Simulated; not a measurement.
# Pb4Hg2K2Na4, a composed functional: a self-consistent calculation at fixed positions

Program: an electronic-structure code (development build), plane waves with its own PAW datasets. The cell is disordered. It was generated, and needn't be a real material.

## Input

Lengths are in Å, energies in eV and positions fractional. Keys for the starting density, mixing and convergence are left out.

```yaml
crystal:
  lattice:
    - [7.509885, -0.271885, -0.428575]
    - [-1.835872, 7.323383, 0.856586]
    - [0.412986, -0.828182, 6.55207]
  atoms:
    - { symbol: Pb, position: [0.745465, 0.00359, 0.425704] }
    - { symbol: Pb, position: [0.909535, 0.109533, 0.032818] }
    - { symbol: Pb, position: [0.142433, 0.796217, 0.030061] }
    - { symbol: Pb, position: [0.84139, 0.781242, 0.744182] }
    - { symbol: Hg, position: [0.838579, 0.460987, 0.08095] }
    - { symbol: Hg, position: [0.905313, 0.412029, 0.55824] }
    - { symbol: K, position: [0.51451, 0.078278, 0.820236] }
    - { symbol: K, position: [0.525997, 0.676941, 0.107392] }
    - { symbol: Na, position: [0.528681, 0.469057, 0.564514] }
    - { symbol: Na, position: [0.297374, 0.232187, 0.203584] }
    - { symbol: Na, position: [0.253602, 0.720218, 0.530728] }
    - { symbol: Na, position: [0.121463, 0.147372, 0.636673] }
kpoints:
  mp_grid: { grid: [3, 3, 3], shift: [0.5, 0.5, 0.5] }
magnetization:
  spin_polarized: false
scf:
  occupations: { method: gaussian, width: 0.0256 }
  lower_state_search: "off"
hamiltonian:
  pseudopotentials: { kind: paw }
  xc: { exchange: r2scan, correlation: pbe }
basis:
  ecutwfc: 500
```

## Result

- Free energy: -84366.5250 eV per cell, -7030.5438 eV per atom (its zero depends on the PAW datasets)
- Energy extrapolated to zero smearing: -84366.5234 eV per cell
- Valence electrons: 150
- k-points at the start of the run: 14
- Spin: not polarised

Electrons near each atom are the smooth valence density's integral over a sphere (radii in Å: Pb 1.40, Hg 1.40, K 1.40, Na 1.40). The spheres may overlap, only waves up to 11 Å⁻¹ are summed, and the values aren't ionic charges.

| Atom | Electrons |
|---|---|
| Pb 1 | 12.10 |
| Pb 2 | 12.14 |
| Pb 3 | 12.08 |
| Pb 4 | 12.14 |
| Hg 5 | 18.59 |
| Hg 6 | 18.57 |
| K 7 | 7.90 |
| K 8 | 7.90 |
| Na 9 | 8.29 |
| Na 10 | 8.26 |
| Na 11 | 8.23 |
| Na 12 | 8.33 |

Long-wave Fourier components of the smooth valence density, as its integral over the cell times exp(-iG·r), in electrons:

| h k l | d, Å | Re | Im |
|---|---|---|---|
| 0 1 0 | 7.288 | -5.75 | -3.16 |
| 1 0 0 | 7.221 | 29.2 | 27.1 |
| 0 0 1 | 6.615 | 2.04 | 4.86 |
| 1 -1 0 | 6.054 | -10.6 | -4.09 |
| 0 1 -1 | 4.953 | 12.3 | 2.66 |
| 1 0 1 | 4.887 | 2.05 | 4.84 |
| 1 0 -1 | 4.869 | 8.12 | -5.08 |
| 0 1 1 | 4.845 | 0.68 | 11.5 |
| 1 1 0 | 4.530 | 3.98 | -17.2 |
| 1 -1 1 | 4.515 | 6.89 | -11.9 |
| 1 -1 -1 | 4.419 | -5.43 | -17.0 |
| 1 1 -1 | 3.757 | 7.50 | -0.14 |
| 1 1 1 | 3.718 | -0.38 | -10.4 |
| 1 -2 0 | 3.700 | 13.6 | 24.8 |

This state isn't known to be the ground state.
